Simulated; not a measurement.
# V2Cl6, PBE +U: a self-consistent calculation at fixed positions

Program: an electronic-structure code (development build), plane waves with its own PAW datasets. The cell is a crystal's, with a point defect. It was generated, and needn't be a real material. It carries a charge of +1 e.

## Input

Lengths are in Å, energies in eV and positions fractional. Keys for the starting density, mixing and convergence are left out.

```yaml
crystal:
  lattice:
    - [2.975014, 5.200531, 0.016284]
    - [-3.1144, 5.281006, 0.141738]
    - [-3.188551, 1.87487, 5.759564]
  atoms:
    - { symbol: V, position: [0.3352, 0.333741, 0.996269], spin: 2.0 }
    - { symbol: Cl, position: [0.663972, 0.664833, 0.00745] }
    - { symbol: Cl, position: [0.076742, 0.167279, 0.234727] }
    - { symbol: V, position: [0.748302, 0.841432, 0.229753], spin: -2.0 }
    - { symbol: Cl, position: [0.414399, 0.501745, 0.236416] }
    - { symbol: Cl, position: [0.926951, 0.816409, 0.759635] }
    - { symbol: Cl, position: [0.262833, 0.149541, 0.767654] }
    - { symbol: Cl, position: [0.58042, 0.48797, 0.76968] }
kpoints:
  mp_grid: { grid: [4, 4, 3], shift: [0.0, 0.0, 0.5] }
magnetization:
  spin_polarized: true
scf:
  occupations: { method: fermi_dirac }
  lower_state_search: "off"
hamiltonian:
  pseudopotentials: { kind: paw }
  xc: pbe
  hubbard:
    projectors: all-electron-ortho-atomic
    sites: [{ species: V, l: d, u_eff: 2.19 }]
total_charge: 1
basis:
  ecutwfc: 420
```

## Result

- Free energy: -12304.2142 eV per cell, -1538.0268 eV per atom (its zero depends on the PAW datasets)
- Energy extrapolated to zero smearing: -12304.1533 eV per cell
- Valence electrons: 67
- k-points at the start of the run: 26
- Spin: collinear
- Total spin moment of the cell: about -1.2 μB

Electrons near each atom are the smooth valence density's integral over a sphere (radii in Å: V 1.40, Cl 1.28). The spheres may overlap, only waves up to 11 Å⁻¹ are summed, and the values aren't ionic charges. The spin moments are the program's own, from other spheres that don't overlap.

| Atom | Electrons | Spin moment, μB |
|---|---|---|
| V 1 | 12.08 | 1.37 |
| Cl 2 | 6.17 | 0.32 |
| Cl 3 | 6.10 | 0.00 |
| V 4 | 11.65 | -2.73 |
| Cl 5 | 6.12 | 0.12 |
| Cl 6 | 6.13 | 0.09 |
| Cl 7 | 6.10 | 0.02 |
| Cl 8 | 6.19 | -0.02 |

Long-wave Fourier components of the smooth valence density, as the integral over the cell of the density times exp(-iG·r), in electrons:

| h k l | d, Å | Re | Im |
|---|---|---|---|
| 0 0 1 | 5.665 | 20.9 | -5.08 |
| 0 1 1 | 5.153 | -3.32 | -7.21 |
| 1 1 0 | 4.964 | -11.6 | 7.99 |
| 1 0 0 | 4.947 | -8.50 | 0.25 |
| 1 1 1 | 4.519 | -5.95 | 8.92 |
| 1 0 -1 | 4.479 | -13.9 | -3.51 |
| 0 1 0 | 4.409 | -4.56 | -0.37 |
| 0 1 2 | 3.406 | -6.67 | -9.83 |
| 1 0 1 | 3.258 | -1.03 | -3.62 |
| 1 1 -1 | 3.253 | -8.81 | 0.40 |
| 1 2 1 | 3.062 | -1.71 | 3.37 |
| 1 -1 -1 | 3.042 | -0.84 | 4.69 |
| 2 1 0 | 2.996 | -1.20 | -4.64 |
| 1 1 2 | 2.891 | -1.17 | 2.86 |

This state isn't known to be the ground state.
